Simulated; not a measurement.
# F11NaZr2Pt, a composed functional: a self-consistent calculation at fixed positions

Program: an electronic-structure code (development build), plane waves with its own PAW datasets. The cell is a known structure type with other elements put in, then strained and with its atoms displaced. It was generated, and needn't be a real material.

## Input

Lengths are in Å, energies in eV and positions fractional. Keys for the starting density, mixing and convergence are left out.

```yaml
crystal:
  lattice:
    - [7.762996, 0.125176, -0.250234]
    - [-0.562488, 5.731301, 0.025439]
    - [-2.325532, -1.941003, 5.064454]
  atoms:
    - { symbol: F, position: [0.355269, 0.728904, 0.607415] }
    - { symbol: F, position: [0.640596, 0.265456, 0.390261] }
    - { symbol: F, position: [0.022173, 0.362313, 0.346424] }
    - { symbol: F, position: [0.974398, 0.658251, 0.639082] }
    - { symbol: Na, position: [0.006594, 0.018232, 0.01634] }
    - { symbol: F, position: [0.492462, 0.502303, 0.991227] }
    - { symbol: F, position: [0.311809, 0.211482, 0.528101] }
    - { symbol: F, position: [0.68909, 0.786047, 0.487579] }
    - { symbol: Zr, position: [0.234819, 0.494587, 0.730692] }
    - { symbol: Zr, position: [0.767807, 0.491603, 0.252835] }
    - { symbol: F, position: [0.111463, 0.253799, 0.842133] }
    - { symbol: F, position: [0.90388, 0.742488, 0.170824] }
    - { symbol: F, position: [0.716556, 0.214545, 0.92879] }
    - { symbol: F, position: [0.289792, 0.796257, 0.067483] }
    - { symbol: Pt, position: [0.50236, 0.017404, 0.516007] }
kpoints:
  mp_grid: { grid: [3, 4, 4], shift: [0.0, 0.5, 0.5] }
magnetization:
  spin_polarized: false
scf:
  occupations: { method: fermi_dirac, width: 0.0696 }
  lower_state_search: "off"
hamiltonian:
  pseudopotentials: { kind: paw }
  xc: { exchange: rpbe, correlation: lda }
basis:
  ecutwfc: 420
```

## Result

- Free energy: -31631.1077 eV per cell, -2108.7405 eV per atom (its zero depends on the PAW datasets)
- Energy extrapolated to zero smearing: -31631.0641 eV per cell
- Valence electrons: 128
- k-points at the start of the run: 24
- Spin: not polarised

Electrons near each atom are the smooth valence density's integral over a sphere (radii in Å: F 0.96, Na 1.40, Zr 1.40, Pt 1.40). The spheres may overlap, only waves up to 11 Å⁻¹ are summed, and the values aren't ionic charges.

| Atom | Electrons |
|---|---|
| F 1 | 6.75 |
| F 2 | 6.74 |
| F 3 | 6.85 |
| F 4 | 6.81 |
| Na 5 | 8.30 |
| F 6 | 6.87 |
| F 7 | 6.83 |
| F 8 | 6.75 |
| Zr 9 | 10.51 |
| Zr 10 | 10.42 |
| F 11 | 6.74 |
| F 12 | 6.74 |
| F 13 | 6.80 |
| F 14 | 6.74 |
| Pt 15 | 16.85 |

Long-wave Fourier components of the smooth valence density, as its integral over the cell times exp(-iG·r), in electrons:

| h k l | d, Å | Re | Im |
|---|---|---|---|
| 1 0 0 | 6.829 | -4.94 | -0.87 |
| 1 0 -1 | 5.426 | -3.41 | 3.06 |
| 0 1 0 | 5.366 | -5.04 | -2.70 |
| 0 0 1 | 4.989 | -13.8 | 1.05 |
| 1 -1 0 | 4.802 | -12.3 | -1.45 |
| 0 1 -1 | 4.546 | -7.68 | -1.60 |
| 1 1 -1 | 4.265 | 55.2 | -2.85 |
| 1 1 0 | 3.808 | -8.16 | 1.04 |
| 2 0 -1 | 3.763 | -6.97 | 1.43 |
| 1 -1 -1 | 3.484 | 35.7 | 1.27 |
| 1 -1 1 | 3.437 | 0.36 | 2.55 |
| 2 0 0 | 3.414 | 4.69 | 0.19 |
| 1 0 1 | 3.347 | 37.8 | -3.88 |
| 2 -1 0 | 3.246 | 36.2 | -1.51 |

This state isn't known to be the ground state.
